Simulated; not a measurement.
# W3Al6, a composed functional: a self-consistent calculation at fixed positions

Program: an electronic-structure code (development build), plane waves with its own PAW datasets. The cell is a slab in vacuum. It was generated, and needn't be a real material.

## Input

Lengths are in Å, energies in eV and positions fractional. Keys for the starting density, mixing and convergence are left out.

```yaml
crystal:
  lattice:
    - [6.505423, 0.0, 0.0]
    - [0.009477, 4.684299, 0.0]
    - [0.0, 0.0, 20.46052341]
  atoms:
    - { symbol: W, position: [0.135786, 0.494771, 0.41543414] }
    - { symbol: W, position: [0.82257, 0.942733, 0.42254752] }
    - { symbol: W, position: [0.484263, 0.223776, 0.51409148] }
    - { symbol: Al, position: [0.153487, 0.457751, 0.55829315] }
    - { symbol: Al, position: [0.875071, 0.461421, 0.48471047] }
    - { symbol: Al, position: [0.503865, 0.713267, 0.44009237] }
    - { symbol: Al, position: [0.176523, 0.931425, 0.47554487] }
    - { symbol: Al, position: [0.805575, 0.980109, 0.54786561] }
    - { symbol: Al, position: [0.506131, 0.689216, 0.58456586] }
kpoints:
  mp_grid: { grid: [3, 4, 1], shift: [0.0, 0.5, 0.0] }
magnetization:
  spin_polarized: false
scf:
  occupations: { method: fermi_dirac, width: 0.0163 }
  lower_state_search: "off"
hamiltonian:
  pseudopotentials: { kind: paw }
  xc: { exchange: slater, correlation: lda }
efield:
  axis: 3
  dipole_correction: true
  amplitude: 0.147
basis:
  ecutwfc: 420
```

## Result

- Free energy: -33453.9274 eV per cell, -3717.1030 eV per atom (its zero depends on the PAW datasets)
- Energy extrapolated to zero smearing: -33453.9190 eV per cell
- Valence electrons: 60
- k-points at the start of the run: 6
- Spin: not polarised

Electrons near each atom are the smooth valence density's integral over a sphere (radii in Å: W 1.40, Al 1.40). The spheres may overlap, only waves up to 11 Å⁻¹ are summed, and the values aren't ionic charges.

| Atom | Electrons |
|---|---|
| W 1 | 12.52 |
| W 2 | 12.48 |
| W 3 | 12.52 |
| Al 4 | 2.19 |
| Al 5 | 2.89 |
| Al 6 | 2.49 |
| Al 7 | 2.65 |
| Al 8 | 2.34 |
| Al 9 | 2.05 |

Long-wave Fourier components of the smooth valence density, as its integral over the cell times exp(-iG·r), in electrons:

| h k l | d, Å | Re | Im |
|---|---|---|---|
| 0 0 1 | 20.460 | -54.2 | -10.7 |
| 0 0 2 | 10.230 | 39.2 | 17.7 |
| 0 0 3 | 6.820 | -20.5 | -18.9 |
| 1 0 0 | 6.505 | 1.39 | 0.56 |
| 1 0 1 | 6.200 | 0.42 | -7.90 |
| 1 0 -1 | 6.200 | -0.45 | 6.78 |
| 1 0 2 | 5.489 | -4.47 | 12.9 |
| 1 0 -2 | 5.489 | -2.68 | -11.9 |
| 0 0 4 | 5.115 | 3.99 | 14.6 |
| 1 0 3 | 4.707 | 9.41 | -14.4 |
| 1 0 -3 | 4.707 | 6.64 | 13.7 |
| 0 1 0 | 4.684 | 0.12 | -4.07 |
| 0 1 1 | 4.566 | 2.07 | 5.24 |
| 0 1 -1 | 4.566 | -3.10 | 4.09 |

This state isn't known to be the ground state.
